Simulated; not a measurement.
# Mn2S4GeFe, r2SCAN +U: a self-consistent calculation at fixed positions

Program: an electronic-structure code (development build), plane waves with its own PAW datasets. The cell is a known structure type with other elements put in, at an estimated volume. It was generated, and needn't be a real material.

## Input

Lengths are in Å, energies in eV and positions fractional. Keys for the starting density, mixing and convergence are left out.

```yaml
crystal:
  lattice:
    - [5.319813, 0.0, 0.0]
    - [0.0, 5.319813, 0.0]
    - [0.0, 0.0, 5.319813]
  atoms:
    - { symbol: Mn, position: [0.0, 0.5, 0.5003] }
    - { symbol: Mn, position: [0.5, 0.0, 0.4997] }
    - { symbol: S, position: [0.2552, 0.2551, 0.2554] }
    - { symbol: S, position: [0.2551, 0.7448, 0.7446] }
    - { symbol: S, position: [0.7448, 0.7449, 0.2554] }
    - { symbol: S, position: [0.7449, 0.2552, 0.7446] }
    - { symbol: Ge, position: [0.0, 0.0, 0.0] }
    - { symbol: Fe, position: [0.5, 0.5, 0.0] }
kpoints:
  mp_grid: { grid: [4, 4, 4], shift: [0.5, 0.5, 0.5] }
magnetization:
  spin_polarized: false
scf:
  occupations: { method: fermi_dirac }
  lower_state_search: "off"
hamiltonian:
  pseudopotentials: { kind: paw }
  xc: r2scan
  hubbard:
    projectors: all-electron-ortho-atomic
    sites: [{ species: Mn, l: d, u_eff: 2.86 }]
basis:
  ecutwfc: 500
```

## Result

- Free energy: -20214.5045 eV per cell, -2526.8131 eV per atom (its zero depends on the PAW datasets)
- Energy extrapolated to zero smearing: -20214.4061 eV per cell
- Valence electrons: 84
- k-points at the start of the run: 8
- Spin: not polarised

Electrons near each atom are the smooth valence density's integral over a sphere (radii in Å: Mn 1.40, S 1.32, Ge 1.40, Fe 1.40). The spheres may overlap, only waves up to 11 Å⁻¹ are summed, and the values aren't ionic charges.

| Atom | Electrons |
|---|---|
| Mn 1 | 14.66 |
| Mn 2 | 14.66 |
| S 3 | 5.54 |
| S 4 | 5.54 |
| S 5 | 5.54 |
| S 6 | 5.54 |
| Ge 7 | 13.02 |
| Fe 8 | 15.80 |

Eigenvalues of the Hubbard occupation matrices (for one spin):

- Mn 1 3d: 0.28 0.37 0.38 0.94 0.95
- Mn 2 3d: 0.28 0.37 0.38 0.94 0.95

Long-wave Fourier components of the smooth valence density, as its integral over the cell times exp(-iG·r), in electrons:

| h k l | d, Å | Re | Im |
|---|---|---|---|
| 0 0 1 | 5.320 | -0.61 | 0.00 |
| 0 1 0 | 5.320 | -2.77 | 0.00 |
| 1 0 0 | 5.320 | -2.77 | 0.00 |
| 0 1 1 | 3.762 | -2.10 | -0.05 |
| 0 1 -1 | 3.762 | -2.10 | 0.05 |
| 1 0 1 | 3.762 | -2.10 | 0.05 |
| 1 0 -1 | 3.762 | -2.10 | -0.05 |
| 1 1 0 | 3.762 | 0.13 | 0.00 |
| 1 -1 0 | 3.762 | 0.13 | 0.00 |
| 1 1 1 | 3.071 | 42.3 | 10.9 |
| 1 1 -1 | 3.071 | 42.3 | -10.9 |
| 1 -1 1 | 3.071 | 42.3 | -10.9 |
| 1 -1 -1 | 3.071 | 42.3 | 10.9 |
| 0 0 2 | 2.660 | 30.7 | 0.00 |

A later search on this cell and these settings reached a state 5.5 meV per atom lower, so the state above isn't the ground state.
